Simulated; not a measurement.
# IrF6Ba, a composed functional: a self-consistent calculation at fixed positions

Program: an electronic-structure code (development build), plane waves with its own PAW datasets. The cell is strained, with displaced atoms. It was generated, and needn't be a real material.

## Input

Lengths are in Å, energies in eV and positions fractional. Keys for the starting density, mixing and convergence are left out.

```yaml
crystal:
  lattice:
    - [3.586247, 2.0739, 2.375859]
    - [-3.572804, 2.073165, 2.356026]
    - [0.006085, -4.142213, 2.361684]
  atoms:
    - { symbol: Ir, position: [0.981502, 0.990449, 0.998041] }
    - { symbol: F, position: [0.236876, 0.33688, 0.946529] }
    - { symbol: F, position: [0.941913, 0.246899, 0.325966] }
    - { symbol: F, position: [0.332035, 0.927631, 0.222319] }
    - { symbol: F, position: [0.773716, 0.656755, 0.063109] }
    - { symbol: F, position: [0.079076, 0.772179, 0.693602] }
    - { symbol: F, position: [0.675008, 0.059861, 0.759549] }
    - { symbol: Ba, position: [0.504059, 0.475862, 0.510344] }
kpoints:
  mp_grid: { grid: [4, 4, 4], shift: [0.0, 0.0, 0.0] }
magnetization:
  spin_polarized: false
scf:
  occupations: { method: fermi_dirac }
  lower_state_search: "off"
hamiltonian:
  pseudopotentials: { kind: paw }
  xc: { exchange: r2scan, correlation: pbesol }
basis:
  ecutwfc: 500
```

## Result

- Free energy: -22808.1243 eV per cell, -2851.0155 eV per atom (its zero depends on the PAW datasets)
- Energy extrapolated to zero smearing: -22807.9977 eV per cell
- Valence electrons: 69
- k-points at the start of the run: 36
- Spin: not polarised

Electrons near each atom are the smooth valence density's integral over a sphere (radii in Å: Ir 1.40, F 0.96, Ba 1.40). The spheres may overlap, only waves up to 11 Å⁻¹ are summed, and the values aren't ionic charges.

| Atom | Electrons |
|---|---|
| Ir 1 | 17.16 |
| F 2 | 6.77 |
| F 3 | 6.82 |
| F 4 | 6.78 |
| F 5 | 6.83 |
| F 6 | 6.85 |
| F 7 | 6.85 |
| Ba 8 | 7.33 |

Long-wave Fourier components of the smooth valence density, as its integral over the cell times exp(-iG·r), in electrons:

| h k l | d, Å | Re | Im |
|---|---|---|---|
| 1 0 0 | 4.683 | 13.9 | 0.92 |
| 0 0 1 | 4.672 | 15.3 | 0.56 |
| 0 1 0 | 4.660 | 12.9 | 0.11 |
| 1 0 -1 | 3.587 | 13.5 | 0.59 |
| 0 1 -1 | 3.586 | 13.0 | 1.13 |
| 1 -1 0 | 3.579 | 11.4 | -0.04 |
| 1 0 1 | 3.084 | 8.43 | 0.21 |
| 1 1 0 | 3.082 | 7.87 | 1.62 |
| 0 1 1 | 3.072 | 6.48 | 2.84 |
| 1 1 -1 | 2.848 | 15.5 | 0.00 |
| 1 -1 1 | 2.846 | 14.6 | 0.29 |
| 1 -1 -1 | 2.837 | 14.1 | -0.57 |
| 1 1 1 | 2.365 | -22.5 | 2.78 |
| 2 0 0 | 2.341 | 0.92 | 1.67 |

This state isn't known to be the ground state.
